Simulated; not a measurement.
# F6FePb, PBE +U: a self-consistent calculation at fixed positions

Program: an electronic-structure code (development build), plane waves with its own PAW datasets. The cell is a known structure type with other elements put in, then strained and with its atoms displaced. It was generated, and needn't be a real material.

## Input

Lengths are in Å, energies in eV and positions fractional. Keys for the starting density, mixing and convergence are left out.

```yaml
crystal:
  lattice:
    - [5.01084, -0.001431, -0.019155]
    - [-2.436444, 4.412084, 0.000981]
    - [0.048913, -2.639723, 4.730066]
  atoms:
    - { symbol: F, position: [0.216325, 0.850162, 0.693041] }
    - { symbol: F, position: [0.69342, 0.099148, 0.198448] }
    - { symbol: F, position: [0.606033, 0.499822, 0.74427] }
    - { symbol: F, position: [0.391288, 0.570719, 0.28555] }
    - { symbol: F, position: [0.877924, 0.066207, 0.656812] }
    - { symbol: F, position: [0.160501, 0.879637, 0.302684] }
    - { symbol: Fe, position: [0.987908, 0.014076, 0.988396] }
    - { symbol: Pb, position: [0.518123, 0.975997, 0.508373] }
kpoints:
  mp_grid: { grid: [4, 5, 4], shift: [0.0, 0.5, 0.5] }
magnetization:
  spin_polarized: true
scf:
  occupations: { method: fermi_dirac, width: 0.0129 }
hamiltonian:
  pseudopotentials: { kind: paw }
  xc: pbe
  hubbard:
    projectors: all-electron-ortho-atomic
    sites: [{ species: Fe, l: d, u_eff: 2.44 }]
basis:
  ecutwfc: 420
```

## Result

- Free energy: -21227.1380 eV per cell, -2653.3923 eV per atom (its zero depends on the PAW datasets)
- Energy extrapolated to zero smearing: -21227.1380 eV per cell
- Valence electrons: 72
- k-points at the start of the run: 40
- Spin: collinear
- Total spin moment of the cell: about 4.0 μB

Electrons near each atom are the smooth valence density's integral over a sphere (radii in Å: F 0.96, Fe 1.40, Pb 1.40). The spheres may overlap, only waves up to 11 Å⁻¹ are summed, and the values aren't ionic charges. The spin moments are the program's own, from other spheres that don't overlap.

| Atom | Electrons | Spin moment, μB |
|---|---|---|
| F 1 | 6.89 | 0.03 |
| F 2 | 6.76 | 0.05 |
| F 3 | 6.70 | 0.03 |
| F 4 | 7.07 | 0.01 |
| F 5 | 6.93 | 0.03 |
| F 6 | 6.84 | 0.02 |
| Fe 7 | 15.19 | 3.35 |
| Pb 8 | 14.60 | 0.00 |

Eigenvalues of the Hubbard occupation matrices (spin up; spin down):

- Fe 7 3d: 0.99 0.99 1.00 1.00 1.00; 0.03 0.03 0.06 0.11 1.00

Long-wave Fourier components of the smooth valence density, as its integral over the cell times exp(-iG·r), in electrons:

| h k l | d, Å | Re | Im |
|---|---|---|---|
| 0 0 1 | 4.725 | -4.27 | 0.85 |
| 1 0 0 | 4.239 | 0.55 | 0.80 |
| 1 -1 0 | 4.159 | 2.98 | 4.74 |
| 0 1 -1 | 4.133 | 0.03 | -5.72 |
| 0 1 0 | 3.848 | 28.2 | 5.96 |
| 1 -1 1 | 3.666 | 24.6 | 6.81 |
| 1 0 -1 | 3.655 | 22.5 | -0.10 |
| 1 0 1 | 2.817 | 10.4 | 7.02 |
| 1 -1 -1 | 2.765 | 10.5 | -5.42 |
| 0 1 -2 | 2.681 | 19.8 | 2.71 |
| 1 1 -1 | 2.549 | 1.90 | -0.33 |
| 1 -2 1 | 2.517 | 1.54 | -0.66 |
| 2 -1 0 | 2.505 | 3.77 | 0.64 |
| 0 1 1 | 2.454 | 2.33 | -4.64 |

This state isn't known to be the ground state.
